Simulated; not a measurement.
# Dy2Pd6B2, PBE: a self-consistent calculation at fixed positions

Program: an electronic-structure code (development build), plane waves with its own PAW datasets. The cell is disordered. It was generated, and needn't be a real material.

## Input

Lengths are in Å, energies in eV and positions fractional. Keys for the starting density, mixing and convergence are left out.

```yaml
crystal:
  lattice:
    - [4.732139, 0.805518, 0.276794]
    - [-0.211853, 5.698993, -0.088879]
    - [0.255106, -1.287818, 5.976197]
  atoms:
    - { symbol: Dy, position: [0.354354, 0.519021, 0.560551] }
    - { symbol: Dy, position: [0.741698, 0.960484, 0.844882] }
    - { symbol: Pd, position: [0.247829, 0.030327, 0.629944] }
    - { symbol: Pd, position: [0.806809, 0.13146, 0.450527] }
    - { symbol: Pd, position: [0.279175, 0.06767, 0.230451] }
    - { symbol: Pd, position: [0.658692, 0.70954, 0.185154] }
    - { symbol: Pd, position: [0.290371, 0.353383, 0.97536] }
    - { symbol: Pd, position: [0.854486, 0.45398, 0.792857] }
    - { symbol: B, position: [0.615942, 0.288498, 0.19449] }
    - { symbol: B, position: [0.059405, 0.772714, 0.354319] }
kpoints:
  mp_grid: { grid: [4, 4, 3], shift: [0.0, 0.5, 0.0] }
magnetization:
  spin_polarized: false
scf:
  occupations: { method: fermi_dirac }
  lower_state_search: "off"
hamiltonian:
  pseudopotentials: { kind: paw }
  xc: pbe
basis:
  ecutwfc: 420
```

## Result

- Free energy: -63352.1116 eV per cell, -6335.2112 eV per atom (its zero depends on the PAW datasets)
- Energy extrapolated to zero smearing: -63351.3150 eV per cell
- Valence electrons: 154
- k-points at the start of the run: 24
- Spin: not polarised

Electrons near each atom are the smooth valence density's integral over a sphere (radii in Å: Dy 1.40, Pd 1.40, B 1.15). The spheres may overlap, only waves up to 11 Å⁻¹ are summed, and the values aren't ionic charges.

| Atom | Electrons |
|---|---|
| Dy 1 | 18.11 |
| Dy 2 | 18.10 |
| Pd 3 | 17.67 |
| Pd 4 | 17.73 |
| Pd 5 | 17.64 |
| Pd 6 | 17.39 |
| Pd 7 | 17.53 |
| Pd 8 | 17.55 |
| B 9 | 2.76 |
| B 10 | 2.60 |

Long-wave Fourier components of the smooth valence density, as its integral over the cell times exp(-iG·r), in electrons:

| h k l | d, Å | Re | Im |
|---|---|---|---|
| 0 0 1 | 5.932 | -4.83 | 10.7 |
| 0 1 0 | 5.493 | 11.2 | -16.5 |
| 1 0 0 | 4.746 | -10.3 | -1.74 |
| 0 1 -1 | 4.614 | -16.3 | 13.2 |
| 1 0 1 | 3.890 | -7.30 | 21.4 |
| 1 1 0 | 3.888 | -12.0 | -4.38 |
| 0 1 1 | 3.624 | -1.13 | -6.49 |
| 1 0 -1 | 3.546 | 1.81 | -1.58 |
| 1 1 -1 | 3.396 | -23.2 | 0.78 |
| 1 -1 0 | 3.354 | 21.7 | 10.1 |
| 1 -1 1 | 3.227 | 4.93 | -14.6 |
| 1 1 1 | 3.124 | -42.9 | 5.89 |
| 0 0 2 | 2.966 | -6.17 | -3.08 |
| 0 1 -2 | 2.916 | -23.1 | -20.0 |

This state isn't known to be the ground state.
